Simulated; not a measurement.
# NO6Ba2Ca, HSE06: a self-consistent calculation at fixed positions

Program: an electronic-structure code (development build), plane waves with its own PAW datasets. The cell is a known structure type with other elements put in, at an estimated volume. It was generated, and needn't be a real material.

## Input

Lengths are in Å, energies in eV and positions fractional. Keys for the starting density, mixing and convergence are left out.

```yaml
crystal:
  lattice:
    - [0.0, 4.163657, 4.163657]
    - [4.163657, 0.0, 4.163657]
    - [4.163657, 4.163657, 0.0]
  atoms:
    - { symbol: "N", position: [0.5, 0.5, 0.5] }
    - { symbol: O, position: [0.7326, 0.2674, 0.2674] }
    - { symbol: O, position: [0.2674, 0.7326, 0.2674] }
    - { symbol: O, position: [0.2674, 0.7326, 0.7326] }
    - { symbol: O, position: [0.7326, 0.2674, 0.7326] }
    - { symbol: O, position: [0.2674, 0.2674, 0.7326] }
    - { symbol: O, position: [0.7326, 0.7326, 0.2674] }
    - { symbol: Ba, position: [0.25, 0.25, 0.25] }
    - { symbol: Ba, position: [0.75, 0.75, 0.75] }
    - { symbol: Ca, position: [0.0, 0.0, 0.0] }
kpoints:
  mp_grid: { grid: [2, 2, 2], shift: [0, 0, 0] }
magnetization:
  spin_polarized: false
scf:
  occupations: { method: fermi_dirac }
hamiltonian:
  pseudopotentials: { kind: paw }
  xc: hse06
basis:
  ecutwfc: 420
```

## Result

The hybrid ran on the mesh above. Its free energy and density were then corrected to a 4×4×4 mesh, by adding the change that a PBE run showed between the two meshes.

- Free energy: -17503.9683 eV per cell, -1750.3968 eV per atom (its zero depends on the PAW datasets)
- Valence electrons: 71
- k-points at the start of the run: 3
- Spin: not polarised

Electrons near each atom are the smooth valence density's integral over a sphere (radii in Å: N 1.02, O 0.95, Ba 1.40, Ca 1.40). The spheres may overlap, only waves up to 11 Å⁻¹ are summed, and the values aren't ionic charges.

| Atom | Electrons |
|---|---|
| N 1 | 4.10 |
| O 2 | 5.47 |
| O 3 | 5.47 |
| O 4 | 5.47 |
| O 5 | 5.47 |
| O 6 | 5.47 |
| O 7 | 5.47 |
| Ba 8 | 7.34 |
| Ba 9 | 7.34 |
| Ca 10 | 8.81 |

Long-wave Fourier components of the smooth valence density, as its integral over the cell times exp(-iG·r), in electrons:

| h k l | d, Å | Re | Im |
|---|---|---|---|
| 0 1 1 | 4.164 | 10.4 | 0.00 |
| 1 0 1 | 4.164 | 10.4 | 0.00 |
| 1 1 0 | 4.164 | 10.4 | 0.00 |
| 0 1 -1 | 2.944 | 6.50 | 0.00 |
| 1 0 -1 | 2.944 | 6.50 | 0.00 |
| 1 1 2 | 2.944 | 6.50 | 0.00 |
| 1 2 1 | 2.944 | 6.50 | 0.00 |
| 1 -1 0 | 2.944 | 6.50 | 0.00 |
| 2 1 1 | 2.944 | 6.50 | 0.00 |
| 0 1 2 | 2.511 | 3.15 | 0.00 |
| 0 2 1 | 2.511 | 3.15 | 0.00 |
| 1 0 2 | 2.511 | 3.15 | 0.00 |
| 1 1 -1 | 2.511 | 3.15 | 0.00 |
| 1 2 0 | 2.511 | 3.15 | 0.00 |

This state isn't known to be the ground state.
